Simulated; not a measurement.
# I2K2S4, r2SCAN: a self-consistent calculation at fixed positions

Program: an electronic-structure code (development build), plane waves with its own PAW datasets. The cell is a known structure type with other elements put in, at an estimated volume. It was generated, and needn't be a real material.

## Input

Lengths are in Å, energies in eV and positions fractional. Keys for the starting density, mixing and convergence are left out.

```yaml
crystal:
  lattice:
    - [3.921706, 6.250288, 0.0]
    - [3.921706, -6.250288, 0.0]
    - [2.378469, 0.0, -5.522742]
  atoms:
    - { symbol: I, position: [0.999, 0.001, 0.75] }
    - { symbol: I, position: [0.001, 0.999, 0.25] }
    - { symbol: K, position: [0.35, 0.65, 0.75] }
    - { symbol: K, position: [0.65, 0.35, 0.25] }
    - { symbol: S, position: [0.313, 0.083, 0.878] }
    - { symbol: S, position: [0.917, 0.687, 0.622] }
    - { symbol: S, position: [0.687, 0.917, 0.122] }
    - { symbol: S, position: [0.083, 0.313, 0.378] }
kpoints:
  mp_grid: { grid: [3, 3, 3], shift: [0.5, 0.5, 0.0] }
magnetization:
  spin_polarized: false
scf:
  occupations: { method: gaussian, width: 0.0172 }
  lower_state_search: "off"
hamiltonian:
  pseudopotentials: { kind: paw }
  xc: r2scan
basis:
  ecutwfc: 500
```

## Result

- Free energy: -21759.1092 eV per cell, -2719.8886 eV per atom (its zero depends on the PAW datasets)
- Energy extrapolated to zero smearing: -21759.1082 eV per cell
- Valence electrons: 76
- k-points at the start of the run: 10
- Spin: not polarised

Electrons near each atom are the smooth valence density's integral over a sphere (radii in Å: I 1.40, K 1.40, S 1.32). The spheres may overlap, only waves up to 11 Å⁻¹ are summed, and the values aren't ionic charges.

| Atom | Electrons |
|---|---|
| I 1 | 15.16 |
| I 2 | 15.16 |
| K 3 | 7.78 |
| K 4 | 7.78 |
| S 5 | 5.26 |
| S 6 | 5.26 |
| S 7 | 5.26 |
| S 8 | 5.26 |

Long-wave Fourier components of the smooth valence density, as its integral over the cell times exp(-iG·r), in electrons:

| h k l | d, Å | Re | Im |
|---|---|---|---|
| 1 -1 0 | 6.250 | 27.1 | 0.00 |
| 0 1 0 | 6.242 | 25.3 | 0.00 |
| 1 0 0 | 6.242 | 25.3 | 0.00 |
| 0 1 1 | 5.092 | -5.45 | 0.00 |
| 1 0 1 | 5.092 | 5.45 | 0.00 |
| 1 -1 1 | 4.139 | -1.26 | 0.00 |
| 1 -1 -1 | 4.139 | 1.26 | 0.00 |
| 1 -2 0 | 3.607 | 31.4 | 0.00 |
| 2 -1 0 | 3.607 | 31.4 | 0.00 |
| 1 1 0 | 3.602 | 23.8 | 0.00 |
| 0 1 -1 | 3.573 | 17.2 | 0.00 |
| 1 0 -1 | 3.573 | -17.2 | 0.00 |
| 1 -2 -1 | 3.338 | 1.67 | 0.00 |
| 2 -1 1 | 3.338 | -1.67 | 0.00 |

This state isn't known to be the ground state.
